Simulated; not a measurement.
# Ba2Al2H2Ge2, r2SCAN: a self-consistent calculation at fixed positions

Program: an electronic-structure code (development build), plane waves with its own PAW datasets. The cell is a crystal's, with a point defect. It was generated, and needn't be a real material. It carries a charge of +2 e.

## Input

Lengths are in Å, energies in eV and positions fractional. Keys for the starting density, mixing and convergence are left out.

```yaml
crystal:
  lattice:
    - [2.166157, 3.797079, -5.304427]
    - [-2.19649, 3.8485, 0.024461]
    - [2.136726, 3.847903, 5.328833]
  atoms:
    - { symbol: Ba, position: [0.01688, 0.969048, 0.994496] }
    - { symbol: Ba, position: [0.460336, 0.050332, 0.454582] }
    - { symbol: Al, position: [0.098886, 0.666259, 0.609518] }
    - { symbol: H, position: [0.574858, 0.733304, 0.104337] }
    - { symbol: Ge, position: [0.466859, 0.302281, 0.926186] }
    - { symbol: Ge, position: [0.924369, 0.33992, 0.405202] }
    - { symbol: Al, position: [0.414976, 0.657381, 0.281575] }
    - { symbol: H, position: [0.901173, 0.722301, 0.779516] }
kpoints:
  mp_grid: { grid: [3, 5, 3], shift: [0.0, 0.0, 0.5] }
magnetization:
  spin_polarized: false
scf:
  occupations: { method: fermi_dirac, width: 0.1009 }
  lower_state_search: "off"
hamiltonian:
  pseudopotentials: { kind: paw }
  xc: r2scan
total_charge: 2
basis:
  ecutwfc: 500
```

## Result

- Free energy: -21657.9140 eV per cell, -2707.2392 eV per atom (its zero depends on the PAW datasets)
- Energy extrapolated to zero smearing: -21657.8311 eV per cell
- Valence electrons: 54
- k-points at the start of the run: 23
- Spin: not polarised

Electrons near each atom are the smooth valence density's integral over a sphere (radii in Å: Ba 1.40, Al 1.40, H 0.66, Ge 1.40). The spheres may overlap, only waves up to 11 Å⁻¹ are summed, and the values aren't ionic charges.

| Atom | Electrons |
|---|---|
| Ba 1 | 7.36 |
| Ba 2 | 7.50 |
| Al 3 | 1.89 |
| H 4 | 0.55 |
| Ge 5 | 12.51 |
| Ge 6 | 12.61 |
| Al 7 | 2.41 |
| H 8 | 0.63 |

Long-wave Fourier components of the smooth valence density, as the integral over the cell of the density times exp(-iG·r), in electrons:

| h k l | d, Å | Re | Im |
|---|---|---|---|
| 1 0 0 | 6.144 | -1.06 | -0.68 |
| 0 0 1 | 6.143 | 0.03 | -3.59 |
| 1 0 -1 | 5.316 | -11.2 | 1.12 |
| 0 1 1 | 4.106 | 1.62 | 1.41 |
| 1 1 0 | 4.074 | 0.77 | 1.36 |
| 1 1 1 | 3.835 | -2.04 | 19.0 |
| 0 1 0 | 3.802 | -1.30 | -16.7 |
| 1 0 1 | 3.763 | -6.07 | -10.7 |
| 2 0 -1 | 3.207 | 0.78 | -5.46 |
| 1 0 -2 | 3.206 | 0.11 | 0.26 |
| 0 1 2 | 3.124 | 19.3 | -15.1 |
| 1 -1 -1 | 3.106 | 10.8 | -18.3 |
| 2 1 0 | 3.096 | 11.2 | -17.4 |
| 1 1 -1 | 3.079 | 19.5 | 14.9 |

This state isn't known to be the ground state.
